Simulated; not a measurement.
# La2Fe2As2O2, r2SCAN +U: a self-consistent calculation at fixed positions

Program: an electronic-structure code (development build), plane waves with its own PAW datasets. The cell is strained, with displaced atoms. It was generated, and needn't be a real material.

## Input

Lengths are in Å, energies in eV and positions fractional. Keys for the starting density, mixing and convergence are left out.

```yaml
crystal:
  lattice:
    - [3.912419, -0.074751, 0.017481]
    - [-0.074751, 4.069652, -0.069353]
    - [0.037864, -0.150226, 8.720729]
  atoms:
    - { symbol: La, position: [0.288719, 0.224398, 0.15063] }
    - { symbol: La, position: [0.817598, 0.736626, 0.844874] }
    - { symbol: Fe, position: [0.752126, 0.246692, 0.500439], spin: 4.0 }
    - { symbol: Fe, position: [0.216076, 0.714832, 0.491655], spin: -4.0 }
    - { symbol: As, position: [0.246348, 0.282203, 0.647024] }
    - { symbol: As, position: [0.762074, 0.730985, 0.357165] }
    - { symbol: O, position: [0.802585, 0.264269, 0.003193] }
    - { symbol: O, position: [0.243144, 0.784012, 0.000617] }
kpoints:
  mp_grid: { grid: [5, 5, 2], shift: [0.0, 0.0, 0.5] }
magnetization:
  spin_polarized: true
scf:
  occupations: { method: fermi_dirac, width: 0.1453 }
hamiltonian:
  pseudopotentials: { kind: paw }
  xc: r2scan
  hubbard:
    projectors: all-electron-ortho-atomic
    sites:
      - { species: Fe, l: d, u_eff: 3.77 }
      - { species: O, l: p, u_eff: 6.49 }
basis:
  ecutwfc: 500
```

## Result

- Free energy: -32367.0480 eV per cell, -4045.8810 eV per atom (its zero depends on the PAW datasets)
- Energy extrapolated to zero smearing: -32367.0350 eV per cell
- Valence electrons: 96
- k-points at the start of the run: 25
- Spin: collinear
- Total spin moment of the cell: about 0.0 μB

Electrons near each atom are the smooth valence density's integral over a sphere (radii in Å: La 1.40, Fe 1.40, As 1.40, O 0.95). The spheres may overlap, only waves up to 11 Å⁻¹ are summed, and the values aren't ionic charges. The spin moments are the program's own, from other spheres that don't overlap.

| Atom | Electrons | Spin moment, μB |
|---|---|---|
| La 1 | 8.25 | 0.00 |
| La 2 | 8.24 | 0.00 |
| Fe 3 | 15.82 | 3.03 |
| Fe 4 | 15.96 | -2.91 |
| As 5 | 14.62 | -0.02 |
| As 6 | 14.71 | 0.00 |
| O 7 | 5.83 | 0.00 |
| O 8 | 5.87 | 0.00 |

Long-wave Fourier components of the smooth valence density, as its integral over the cell times exp(-iG·r), in electrons:

| h k l | d, Å | Re | Im |
|---|---|---|---|
| 0 0 1 | 8.717 | -25.2 | -0.51 |
| 0 0 2 | 4.358 | 27.1 | 1.08 |
| 0 1 0 | 4.066 | -5.38 | -0.22 |
| 1 0 0 | 3.910 | 7.05 | -0.35 |
| 0 1 -1 | 3.734 | -3.98 | 1.48 |
| 0 1 1 | 3.638 | 15.3 | -1.89 |
| 1 0 1 | 3.578 | 8.02 | 1.13 |
| 1 0 -1 | 3.557 | -10.4 | -3.23 |
| 0 1 -2 | 3.025 | 27.6 | 0.21 |
| 0 1 2 | 2.924 | -28.4 | -0.49 |
| 1 0 2 | 2.922 | -21.0 | 3.50 |
| 0 0 3 | 2.906 | -2.17 | -3.02 |
| 1 0 -2 | 2.899 | 28.2 | -2.50 |
| 1 -1 0 | 2.872 | -5.14 | -2.59 |

This state isn't known to be the ground state.
